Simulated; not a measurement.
# Ba2Cd2Sb2F2, a composed functional: a self-consistent calculation at fixed positions

Program: an electronic-structure code (development build), plane waves with its own PAW datasets. The cell is strained, with displaced atoms. It was generated, and needn't be a real material.

## Input

Lengths are in Å, energies in eV and positions fractional. Keys for the starting density, mixing and convergence are left out.

```yaml
crystal:
  lattice:
    - [4.304347, -0.008321, 0.08368]
    - [-0.008321, 4.6814, -0.115265]
    - [0.177987, -0.24517, 9.985975]
  atoms:
    - { symbol: Ba, position: [0.229641, 0.235997, 0.371526] }
    - { symbol: Ba, position: [0.753283, 0.784203, 0.637011] }
    - { symbol: Cd, position: [0.268531, 0.73507, 4.9e-05] }
    - { symbol: Cd, position: [0.744635, 0.241127, 0.01108] }
    - { symbol: Sb, position: [0.243021, 0.262407, 0.823304] }
    - { symbol: Sb, position: [0.756939, 0.694523, 0.181248] }
    - { symbol: F, position: [0.248439, 0.767796, 0.499544] }
    - { symbol: F, position: [0.716479, 0.252711, 0.49914] }
kpoints:
  mp_grid: { grid: [3, 3, 1], shift: [0, 0, 0] }
magnetization:
  spin_polarized: false
scf:
  occupations: { method: fermi_dirac }
hamiltonian:
  pseudopotentials: { kind: paw }
  xc: { preset: r2scan0, exx: 0.255 }
basis:
  ecutwfc: 500
```

## Result

The hybrid ran on the mesh above. Its free energy and density were then corrected to a 4×4×2 mesh, by adding the change that an r2SCAN run showed between the two meshes.

- Free energy: -43092.0204 eV per cell, -5386.5025 eV per atom (its zero depends on the PAW datasets)
- Valence electrons: 104
- k-points at the start of the run: 5
- Spin: not polarised

Electrons near each atom are the smooth valence density's integral over a sphere (radii in Å: Ba 1.40, Cd 1.40, Sb 1.40, F 0.96). The spheres may overlap, only waves up to 11 Å⁻¹ are summed, and the values aren't ionic charges.

| Atom | Electrons |
|---|---|
| Ba 1 | 7.36 |
| Ba 2 | 7.34 |
| Cd 3 | 18.78 |
| Cd 4 | 18.80 |
| Sb 5 | 13.26 |
| Sb 6 | 13.28 |
| F 7 | 6.78 |
| F 8 | 6.78 |

Long-wave Fourier components of the smooth valence density, as its integral over the cell times exp(-iG·r), in electrons:

| h k l | d, Å | Re | Im |
|---|---|---|---|
| 0 0 1 | 9.972 | 24.9 | -1.25 |
| 0 0 2 | 4.986 | 30.2 | -1.73 |
| 0 1 0 | 4.677 | -3.17 | -0.88 |
| 0 1 -1 | 4.317 | -15.1 | -3.51 |
| 1 0 0 | 4.302 | -1.90 | 0.00 |
| 0 1 1 | 4.157 | 6.38 | 2.95 |
| 1 0 1 | 4.005 | 12.0 | -0.27 |
| 1 0 -1 | 3.898 | -14.3 | 0.45 |
| 0 1 -2 | 3.498 | -19.3 | -1.79 |
| 0 1 2 | 3.331 | 23.1 | 0.88 |
| 0 0 3 | 3.324 | 4.35 | -2.86 |
| 1 0 2 | 3.319 | 21.1 | -0.53 |
| 1 0 -2 | 3.199 | -27.8 | -1.49 |
| 1 -1 0 | 3.170 | -13.6 | -0.33 |

This state isn't known to be the ground state.
